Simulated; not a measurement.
# Sn4Fe2, r2SCAN: a self-consistent calculation at fixed positions

Program: an electronic-structure code (development build), plane waves with its own PAW datasets. The cell is strained, with displaced atoms. It was generated, and needn't be a real material.

## Input

Lengths are in Å, energies in eV and positions fractional. Keys for the starting density, mixing and convergence are left out.

```yaml
crystal:
  lattice:
    - [0.02625, -0.169719, 5.513212]
    - [3.254767, -3.369155, 2.876873]
    - [3.291197, 3.431835, -2.844654]
  atoms:
    - { symbol: Sn, position: [0.619642, 0.471264, 0.809681] }
    - { symbol: Sn, position: [0.219166, 0.084539, 0.465912] }
    - { symbol: Sn, position: [0.365516, 0.484912, 0.215759] }
    - { symbol: Sn, position: [0.92297, 0.85188, 0.533969] }
    - { symbol: Fe, position: [0.194257, 0.005457, 0.982478] }
    - { symbol: Fe, position: [0.82994, 0.989844, 0.972763] }
kpoints:
  mp_grid: { grid: [5, 4, 4], shift: [0.0, 0.0, 0.0] }
magnetization:
  spin_polarized: false
scf:
  occupations: { method: fermi_dirac }
  lower_state_search: "off"
hamiltonian:
  pseudopotentials: { kind: paw }
  xc: r2scan
basis:
  ecutwfc: 500
```

## Result

- Free energy: -33121.4176 eV per cell, -5520.2363 eV per atom (its zero depends on the PAW datasets)
- Energy extrapolated to zero smearing: -33121.3325 eV per cell
- Valence electrons: 88
- k-points at the start of the run: 42
- Spin: not polarised

Electrons near each atom are the smooth valence density's integral over a sphere (radii in Å: Sn 1.40, Fe 1.40). The spheres may overlap, only waves up to 11 Å⁻¹ are summed, and the values aren't ionic charges.

| Atom | Electrons |
|---|---|
| Sn 1 | 12.38 |
| Sn 2 | 12.37 |
| Sn 3 | 12.27 |
| Sn 4 | 12.48 |
| Fe 5 | 16.28 |
| Fe 6 | 16.20 |

Long-wave Fourier components of the smooth valence density, as the integral over the cell of the density times exp(-iG·r), in electrons:

| h k l | d, Å | Re | Im |
|---|---|---|---|
| 0 0 1 | 4.700 | 12.5 | 3.39 |
| 0 1 0 | 4.610 | 21.9 | 0.63 |
| 1 1 -1 | 4.369 | 7.68 | -6.16 |
| 1 1 0 | 4.235 | 22.9 | 2.61 |
| 1 0 -1 | 4.191 | 13.7 | 2.37 |
| 1 0 0 | 4.109 | 7.81 | -6.74 |
| 0 1 -1 | 3.310 | 8.20 | -6.39 |
| 0 1 1 | 3.272 | 4.51 | 0.44 |
| 2 1 -1 | 2.752 | 10.5 | -0.69 |
| 1 1 -2 | 2.677 | -11.9 | -6.18 |
| 1 2 -1 | 2.654 | 25.4 | 0.29 |
| 1 0 -2 | 2.625 | 25.8 | -1.94 |
| 1 2 0 | 2.614 | -13.8 | -3.29 |
| 1 1 1 | 2.585 | 17.7 | 2.29 |

This state isn't known to be the ground state. Spin polarisation was switched off, and a magnetic state may lie much lower.
